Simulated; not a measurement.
# EuO6ReBa2, BLYP: a self-consistent calculation at fixed positions

Program: an electronic-structure code (development build), plane waves with its own PAW datasets. The cell is a known structure type with other elements put in, at an estimated volume. It was generated, and needn't be a real material.

## Input

Lengths are in Å, energies in eV and positions fractional. Keys for the starting density, mixing and convergence are left out.

```yaml
crystal:
  lattice:
    - [0.0, 4.195868, 4.195868]
    - [4.195868, 0.0, 4.195868]
    - [4.195868, 4.195868, 0.0]
  atoms:
    - { symbol: Eu, position: [0.5, 0.5, 0.5], spin: 7.0 }
    - { symbol: O, position: [0.75, 0.25, 0.25] }
    - { symbol: O, position: [0.25, 0.75, 0.25] }
    - { symbol: O, position: [0.25, 0.75, 0.75] }
    - { symbol: O, position: [0.75, 0.25, 0.75] }
    - { symbol: O, position: [0.25, 0.25, 0.75] }
    - { symbol: O, position: [0.75, 0.75, 0.25] }
    - { symbol: Re, position: [0.0, 0.0, 0.0], spin: 2.0 }
    - { symbol: Ba, position: [0.25, 0.25, 0.25] }
    - { symbol: Ba, position: [0.75, 0.75, 0.75] }
kpoints:
  mp_grid: { grid: [4, 4, 4], shift: [0.0, 0.0, 0.0] }
magnetization:
  spin_polarized: true
  magnetic_field: 23.18
scf:
  occupations: { method: fermi_dirac }
hamiltonian:
  pseudopotentials: { kind: paw }
  xc: blyp
basis:
  ecutwfc: 420
```

## Result

- Free energy: -35041.3513 eV per cell, -3504.1351 eV per atom (its zero depends on the PAW datasets)
- Energy extrapolated to zero smearing: -35041.2298 eV per cell
- Valence electrons: 88
- k-points at the start of the run: 8
- Spin: collinear
- Total spin moment of the cell: about 7.7 μB

Electrons near each atom are the smooth valence density's integral over a sphere (radii in Å: Eu 1.40, O 0.95, Re 1.40, Ba 1.40). The spheres may overlap, only waves up to 11 Å⁻¹ are summed, and the values aren't ionic charges. The spin moments are the program's own, from other spheres that don't overlap.

| Atom | Electrons | Spin moment, μB |
|---|---|---|
| Eu 1 | 15.54 | 5.66 |
| O 2 | 5.71 | 0.03 |
| O 3 | 5.71 | 0.03 |
| O 4 | 5.71 | 0.03 |
| O 5 | 5.71 | 0.03 |
| O 6 | 5.71 | 0.03 |
| O 7 | 5.71 | 0.03 |
| Re 8 | 13.57 | 0.95 |
| Ba 9 | 7.38 | 0.01 |
| Ba 10 | 7.38 | 0.01 |

Long-wave Fourier components of the smooth valence density, as its integral over the cell times exp(-iG·r), in electrons:

| h k l | d, Å | Re | Im |
|---|---|---|---|
| 0 0 1 | 4.845 | -1.80 | 0.00 |
| 0 1 0 | 4.845 | -1.80 | 0.00 |
| 1 0 0 | 4.845 | -1.80 | 0.00 |
| 1 1 1 | 4.845 | -1.80 | 0.00 |
| 0 1 1 | 4.196 | 22.4 | 0.00 |
| 1 0 1 | 4.196 | 22.4 | 0.00 |
| 1 1 0 | 4.196 | 22.4 | 0.00 |
| 0 1 -1 | 2.967 | 15.2 | 0.00 |
| 1 0 -1 | 2.967 | 15.2 | 0.00 |
| 1 1 2 | 2.967 | 15.2 | 0.00 |
| 1 2 1 | 2.967 | 15.2 | 0.00 |
| 1 -1 0 | 2.967 | 15.2 | 0.00 |
| 2 1 1 | 2.967 | 15.2 | 0.00 |
| 0 1 2 | 2.530 | -1.51 | 0.00 |

This state isn't known to be the ground state.
